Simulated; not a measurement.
# H8Ba4, r2SCAN: a self-consistent calculation at fixed positions

Program: an electronic-structure code (development build), plane waves with its own PAW datasets. The cell matches entry 8103886 of the Crystallography Open Database, at 0.992 times its volume per atom.

## Input

Lengths are in Å, energies in eV and positions fractional. Keys for the starting density, mixing and convergence are left out.

```yaml
crystal:
  lattice:
    - [6.77328193, 0.0, 0.0]
    - [0.0, 4.15651341, 0.0]
    - [0.0, 0.0, 7.83634414]
  atoms:
    - { symbol: H, position: [0.043, 0.25, 0.174] }
    - { symbol: H, position: [0.457, 0.75, 0.674] }
    - { symbol: H, position: [0.543, 0.25, 0.326] }
    - { symbol: H, position: [0.957, 0.75, 0.826] }
    - { symbol: Ba, position: [0.26029, 0.25, 0.88863] }
    - { symbol: Ba, position: [0.23971, 0.75, 0.38863] }
    - { symbol: Ba, position: [0.76029, 0.25, 0.61137] }
    - { symbol: Ba, position: [0.73971, 0.75, 0.11137] }
    - { symbol: H, position: [0.646, 0.25, 0.9135] }
    - { symbol: H, position: [0.854, 0.75, 0.4135] }
    - { symbol: H, position: [0.146, 0.25, 0.5865] }
    - { symbol: H, position: [0.354, 0.75, 0.0865] }
kpoints:
  mp_grid: { grid: [3, 4, 3], shift: [0.5, 0.5, 0.0] }
magnetization:
  spin_polarized: false
scf:
  occupations: { method: fermi_dirac }
  lower_state_search: "off"
hamiltonian:
  pseudopotentials: { kind: paw }
  xc: r2scan
basis:
  ecutwfc: 500
```

## Result

- Free energy: -23992.9216 eV per cell, -1999.4101 eV per atom (its zero depends on the PAW datasets)
- Energy extrapolated to zero smearing: -23992.9216 eV per cell
- Valence electrons: 48
- k-points at the start of the run: 8
- Spin: not polarised

Electrons near each atom are the smooth valence density's integral over a sphere (radii in Å: H 0.66, Ba 1.40). The spheres may overlap, only waves up to 11 Å⁻¹ are summed, and the values aren't ionic charges.

| Atom | Electrons |
|---|---|
| H 1 | 0.62 |
| H 2 | 0.62 |
| H 3 | 0.62 |
| H 4 | 0.62 |
| Ba 5 | 7.35 |
| Ba 6 | 7.35 |
| Ba 7 | 7.35 |
| Ba 8 | 7.35 |
| H 9 | 0.67 |
| H 10 | 0.67 |
| H 11 | 0.67 |
| H 12 | 0.67 |

Long-wave Fourier components of the smooth valence density, as its integral over the cell times exp(-iG·r), in electrons:

| h k l | d, Å | Re | Im |
|---|---|---|---|
| 1 0 1 | 5.124 | -1.67 | 0.00 |
| 1 0 -1 | 5.124 | -1.67 | 0.00 |
| 0 0 2 | 3.918 | 3.08 | 0.00 |
| 0 1 1 | 3.672 | 10.7 | 0.00 |
| 0 1 -1 | 3.672 | -10.7 | 0.00 |
| 1 0 2 | 3.392 | 13.1 | 0.00 |
| 1 0 -2 | 3.392 | -13.1 | 0.00 |
| 2 0 0 | 3.387 | -14.5 | 0.00 |
| 1 1 1 | 3.228 | -9.92 | 0.00 |
| 1 1 -1 | 3.228 | -9.92 | 0.00 |
| 1 -1 1 | 3.228 | 9.92 | 0.00 |
| 1 -1 -1 | 3.228 | 9.92 | 0.00 |
| 2 0 1 | 3.109 | -0.98 | 0.00 |
| 2 0 -1 | 3.109 | 0.98 | 0.00 |

This state isn't known to be the ground state.
